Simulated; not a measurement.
# Si4U2, PBE: a self-consistent calculation at fixed positions

Program: an electronic-structure code (development build), plane waves with its own PAW datasets. The cell is a known structure type with other elements put in, at an estimated volume. It was generated, and needn't be a real material.

## Input

Lengths are in Å, energies in eV and positions fractional. Keys for the starting density, mixing and convergence are left out.

```yaml
crystal:
  lattice:
    - [2.05065403, 3.55183504, 4.51237236]
    - [-2.05065403, 3.55183504, 0.0]
    - [2.05065403, 3.55183504, -4.51237236]
  atoms:
    - { symbol: Si, position: [0.41665, 0.3334, 0.91665] }
    - { symbol: Si, position: [0.91665, 0.3334, 0.41665] }
    - { symbol: Si, position: [0.0833, 0.6667, 0.5833] }
    - { symbol: Si, position: [0.5833, 0.6667, 0.0833] }
    - { symbol: U, position: [0.0, 0.0, 0.0], spin: 2.0 }
    - { symbol: U, position: [0.5, 0.0, 0.5], spin: -2.0 }
kpoints:
  mp_grid: { grid: [3, 5, 3], shift: [0.0, 0.0, 0.0] }
magnetization:
  spin_polarized: true
scf:
  occupations: { method: fermi_dirac, width: 0.0386 }
hamiltonian:
  pseudopotentials: { kind: paw }
  xc: pbe
basis:
  ecutwfc: 420
```

## Result

- Free energy: -30724.8192 eV per cell, -5120.8032 eV per atom (its zero depends on the PAW datasets)
- Energy extrapolated to zero smearing: -30724.7900 eV per cell
- Valence electrons: 44
- k-points at the start of the run: 16
- Spin: collinear
- Total spin moment of the cell: about 0.0 μB

Electrons near each atom are the smooth valence density's integral over a sphere (radii in Å: Si 1.40, U 1.40). The spheres may overlap, only waves up to 11 Å⁻¹ are summed, and the values aren't ionic charges. The spin moments are the program's own, from other spheres that don't overlap.

| Atom | Electrons | Spin moment, μB |
|---|---|---|
| Si 1 | 3.52 | 0.00 |
| Si 2 | 3.52 | 0.00 |
| Si 3 | 3.52 | 0.00 |
| Si 4 | 3.52 | 0.00 |
| U 5 | 10.79 | 2.36 |
| U 6 | 10.79 | -2.36 |

Long-wave Fourier components of the smooth valence density, as the integral over the cell of the density times exp(-iG·r), in electrons:

| h k l | d, Å | Re | Im |
|---|---|---|---|
| 1 0 -1 | 4.512 | 8.73 | 0.00 |
| 0 1 0 | 3.552 | 10.7 | 0.00 |
| 1 0 1 | 3.552 | 10.7 | 0.00 |
| 1 1 1 | 3.552 | 10.7 | 0.00 |
| 0 0 2 | 2.791 | 11.3 | 0.00 |
| 1 1 -1 | 2.791 | 11.3 | 0.00 |
| 1 -1 -1 | 2.791 | 11.3 | 0.00 |
| 2 0 0 | 2.791 | 11.3 | 0.00 |
| 0 1 2 | 2.791 | 11.3 | 0.00 |
| 2 1 0 | 2.791 | 11.3 | 0.00 |
| 2 0 -2 | 2.256 | 7.01 | 0.00 |
| 1 -1 1 | 2.051 | 4.92 | 0.00 |
| 1 2 1 | 2.051 | 4.89 | 0.00 |
| 2 1 2 | 2.051 | 4.91 | 0.00 |

This state isn't known to be the ground state. An open f shell has many self-consistent states, and a run often ends in a higher one.
